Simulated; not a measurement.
# KF3Co, LDA with spin-orbit coupling: a self-consistent calculation at fixed positions

Program: an electronic-structure code (development build), plane waves with its own PAW datasets. The cell is strained, with displaced atoms. It was generated, and needn't be a real material.

## Input

Lengths are in Å, energies in eV and positions fractional. Keys for the starting density, mixing and convergence are left out.

```yaml
crystal:
  lattice:
    - [4.086108, -0.076176, -0.065566]
    - [-0.076176, 4.03068, 0.079961]
    - [-0.065566, 0.079961, 4.172794]
  atoms:
    - { symbol: K, position: [0.994793, 0.995279, 0.998457] }
    - { symbol: F, position: [0.000281, 0.507318, 0.506487] }
    - { symbol: F, position: [0.491429, 0.018521, 0.490995] }
    - { symbol: F, position: [0.492706, 0.489569, 0.007591] }
    - { symbol: Co, position: [0.501643, 0.49629, 0.501793], spin: 3, spin_axis: [-0.01571, 0.01916, 0.99969] }
kpoints:
  mp_grid: { grid: [5, 5, 4], shift: [0.0, 0.0, 0.5] }
magnetization:
  noncollinear: true
  spin_orbit: true
scf:
  occupations: { method: methfessel_paxton, width: 0.0261 }
hamiltonian:
  pseudopotentials: { kind: paw_fr }
  xc: lda
basis:
  ecutwfc: 420
```

## Result

- Free energy: -8942.5981 eV per cell, -1788.5196 eV per atom (its zero depends on the PAW datasets)
- Energy extrapolated to zero smearing: -8942.5982 eV per cell
- Valence electrons: 47
- k-points at the start of the run: 100
- Spin: spinor wavefunctions
- Total spin moment of the cell: about (-1.5, 2.4, 1.0) μB

Electrons near each atom are the smooth valence density's integral over a sphere (radii in Å: K 1.40, F 0.96, Co 1.39). The spheres may overlap, only waves up to 11 Å⁻¹ are summed, and the values aren't ionic charges. The spin moments are the program's own, under a smooth weight round each atom that overlaps its neighbours', so an atom can show some of a neighbour's spin and they needn't add up to the total.

| Atom | Electrons | Spin moment (x, y, z), μB |
|---|---|---|
| K 1 | 7.81 | 0.00, 0.00, 0.00 |
| F 2 | 6.68 | -0.12, 0.20, 0.08 |
| F 3 | 6.69 | -0.14, 0.23, 0.09 |
| F 4 | 6.67 | -0.10, 0.17, 0.07 |
| Co 5 | 16.51 | -1.26, 2.09, 0.85 |

Long-wave Fourier components of the smooth valence density, as its integral over the cell times exp(-iG·r), in electrons:

| h k l | d, Å | Re | Im |
|---|---|---|---|
| 0 0 1 | 4.169 | -13.9 | -0.18 |
| 1 0 0 | 4.082 | -13.9 | -0.28 |
| 0 1 0 | 4.026 | -13.9 | -0.98 |
| 1 0 -1 | 2.963 | 11.9 | -0.61 |
| 0 1 1 | 2.953 | 11.8 | 0.10 |
| 1 -1 0 | 2.921 | 11.8 | -1.67 |
| 1 0 1 | 2.873 | 11.6 | 0.77 |
| 0 1 -1 | 2.842 | 11.7 | 0.80 |
| 1 1 0 | 2.816 | 11.5 | 1.63 |
| 1 -1 -1 | 2.450 | 7.25 | 1.32 |
| 1 1 1 | 2.339 | 6.80 | 0.11 |
| 1 -1 1 | 2.338 | 6.72 | 1.28 |
| 1 1 -1 | 2.327 | 6.69 | 0.08 |
| 0 0 2 | 2.084 | 25.4 | -0.43 |

This state isn't known to be the ground state.
